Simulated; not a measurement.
# S8C2Ni2, r2SCAN: a self-consistent calculation at fixed positions

Program: an electronic-structure code (development build), plane waves with its own PAW datasets. The cell is a known structure type with other elements put in, at an estimated volume. It was generated, and needn't be a real material.

## Input

Lengths are in Å, energies in eV and positions fractional. Keys for the starting density, mixing and convergence are left out.

```yaml
crystal:
  lattice:
    - [5.554248, 0.0, 0.0]
    - [0.0, 6.83414, 0.0]
    - [-0.001038, 0.0, 5.928556]
  atoms:
    - { symbol: S, position: [0.26, 0.38, 0.3] }
    - { symbol: S, position: [0.74, 0.38, 0.2] }
    - { symbol: S, position: [0.74, 0.62, 0.7] }
    - { symbol: S, position: [0.26, 0.62, 0.8] }
    - { symbol: S, position: [0.22, 0.11, 0.96] }
    - { symbol: S, position: [0.78, 0.11, 0.54] }
    - { symbol: S, position: [0.78, 0.89, 0.04] }
    - { symbol: S, position: [0.22, 0.89, 0.46] }
    - { symbol: C, position: [0.0, 0.18, 0.25] }
    - { symbol: C, position: [0.0, 0.82, 0.75] }
    - { symbol: Ni, position: [0.5, 0.653, 0.25] }
    - { symbol: Ni, position: [0.5, 0.347, 0.75] }
kpoints:
  mp_grid: { grid: [3, 3, 3], shift: [0.5, 0.5, 0.0] }
magnetization:
  spin_polarized: false
scf:
  occupations: { method: fermi_dirac, width: 0.124 }
  lower_state_search: "off"
hamiltonian:
  pseudopotentials: { kind: paw }
  xc: r2scan
basis:
  ecutwfc: 500
```

## Result

- Free energy: -19425.1345 eV per cell, -1618.7612 eV per atom (its zero depends on the PAW datasets)
- Energy extrapolated to zero smearing: -19424.8434 eV per cell
- Valence electrons: 92
- k-points at the start of the run: 10
- Spin: not polarised

Electrons near each atom are the smooth valence density's integral over a sphere (radii in Å: S 1.32, C 1.06, Ni 1.38). The spheres may overlap, only waves up to 11 Å⁻¹ are summed, and the values aren't ionic charges.

| Atom | Electrons |
|---|---|
| S 1 | 5.18 |
| S 2 | 5.18 |
| S 3 | 5.18 |
| S 4 | 5.18 |
| S 5 | 5.01 |
| S 6 | 5.01 |
| S 7 | 5.01 |
| S 8 | 5.01 |
| C 9 | 3.41 |
| C 10 | 3.41 |
| Ni 11 | 17.28 |
| Ni 12 | 17.28 |

Long-wave Fourier components of the smooth valence density, as its integral over the cell times exp(-iG·r), in electrons:

| h k l | d, Å | Re | Im |
|---|---|---|---|
| 0 1 0 | 6.834 | -15.4 | 0.00 |
| 1 0 0 | 5.554 | -23.8 | 0.00 |
| 0 1 1 | 4.478 | 12.3 | 0.00 |
| 0 1 -1 | 4.478 | -12.3 | 0.00 |
| 1 1 0 | 4.310 | 23.1 | 0.00 |
| 1 -1 0 | 4.310 | 23.1 | 0.00 |
| 1 1 -1 | 3.486 | 22.1 | 0.00 |
| 1 -1 -1 | 3.486 | -22.1 | 0.00 |
| 1 1 1 | 3.486 | -32.0 | 0.00 |
| 1 -1 1 | 3.486 | 32.0 | 0.00 |
| 0 2 0 | 3.417 | -9.93 | 0.00 |
| 0 0 2 | 2.964 | -30.3 | 0.00 |
| 0 2 1 | 2.961 | -16.9 | 0.00 |
| 0 2 -1 | 2.961 | 16.9 | 0.00 |

This state isn't known to be the ground state.
